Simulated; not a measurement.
# Ba2Al2Ge2H2, Hartree-Fock: a self-consistent calculation at fixed positions

Program: an electronic-structure code (development build), plane waves with its own PAW datasets. The cell is strained, with displaced atoms. It was generated, and needn't be a real material.

## Input

Lengths are in Å, energies in eV and positions fractional. Keys for the starting density, mixing and convergence are left out.

```yaml
crystal:
  lattice:
    - [6.614466, 3.822986, -0.002787]
    - [-2.214515, 3.839776, -0.011315]
    - [0.005119, -0.012729, 5.336605]
  atoms:
    - { symbol: Ba, position: [0.008954, 0.991831, 0.985988] }
    - { symbol: Ba, position: [0.497801, 0.498307, 0.998681] }
    - { symbol: Al, position: [0.33641, 0.991729, 0.543933] }
    - { symbol: Al, position: [0.836284, 0.502632, 0.541072] }
    - { symbol: Ge, position: [0.163692, 0.532017, 0.45835] }
    - { symbol: Ge, position: [0.671801, 0.99978, 0.445761] }
    - { symbol: H, position: [0.331657, 0.982913, 0.863485] }
    - { symbol: H, position: [0.839598, 0.505938, 0.859608] }
kpoints:
  mp_grid: { grid: [2, 3, 2], shift: [0, 0, 0] }
magnetization:
  spin_polarized: false
scf:
  occupations: { method: fermi_dirac }
hamiltonian:
  pseudopotentials: { kind: paw }
  xc: hf
basis:
  ecutwfc: 420
```

## Result

The hybrid ran on the mesh above. Its free energy and density were then corrected to a 3×4×4 mesh, by adding the change that a PBE run showed between the two meshes.

- Free energy: -21365.0956 eV per cell, -2670.6370 eV per atom (its zero depends on the PAW datasets)
- Valence electrons: 56
- k-points at the start of the run: 8
- Spin: not polarised

Electrons near each atom are the smooth valence density's integral over a sphere (radii in Å: Ba 1.40, Al 1.40, Ge 1.40, H 0.66). The spheres may overlap, only waves up to 11 Å⁻¹ are summed, and the values aren't ionic charges.

| Atom | Electrons |
|---|---|
| Ba 1 | 7.31 |
| Ba 2 | 7.29 |
| Al 3 | 2.13 |
| Al 4 | 2.16 |
| Ge 5 | 13.04 |
| Ge 6 | 13.00 |
| H 7 | 0.75 |
| H 8 | 0.74 |

Long-wave Fourier components of the smooth valence density, as its integral over the cell times exp(-iG·r), in electrons:

| h k l | d, Å | Re | Im |
|---|---|---|---|
| 1 0 0 | 7.640 | 0.62 | -0.26 |
| 0 0 1 | 5.337 | -12.4 | -4.33 |
| 0 1 0 | 4.433 | 0.23 | 2.84 |
| 1 0 -1 | 4.376 | -1.54 | -1.22 |
| 1 0 1 | 4.373 | 0.27 | 0.31 |
| 1 1 0 | 3.836 | -1.20 | 17.1 |
| 1 -1 0 | 3.832 | -5.15 | 14.3 |
| 2 0 0 | 3.820 | -3.55 | -16.2 |
| 0 1 -1 | 3.418 | -0.36 | -1.33 |
| 0 1 1 | 3.401 | 0.47 | -2.35 |
| 1 1 -1 | 3.122 | 8.16 | -19.3 |
| 1 -1 1 | 3.119 | 24.4 | -12.8 |
| 1 1 1 | 3.107 | 21.6 | -15.2 |
| 2 0 -1 | 3.107 | 23.3 | 13.3 |

This state isn't known to be the ground state.
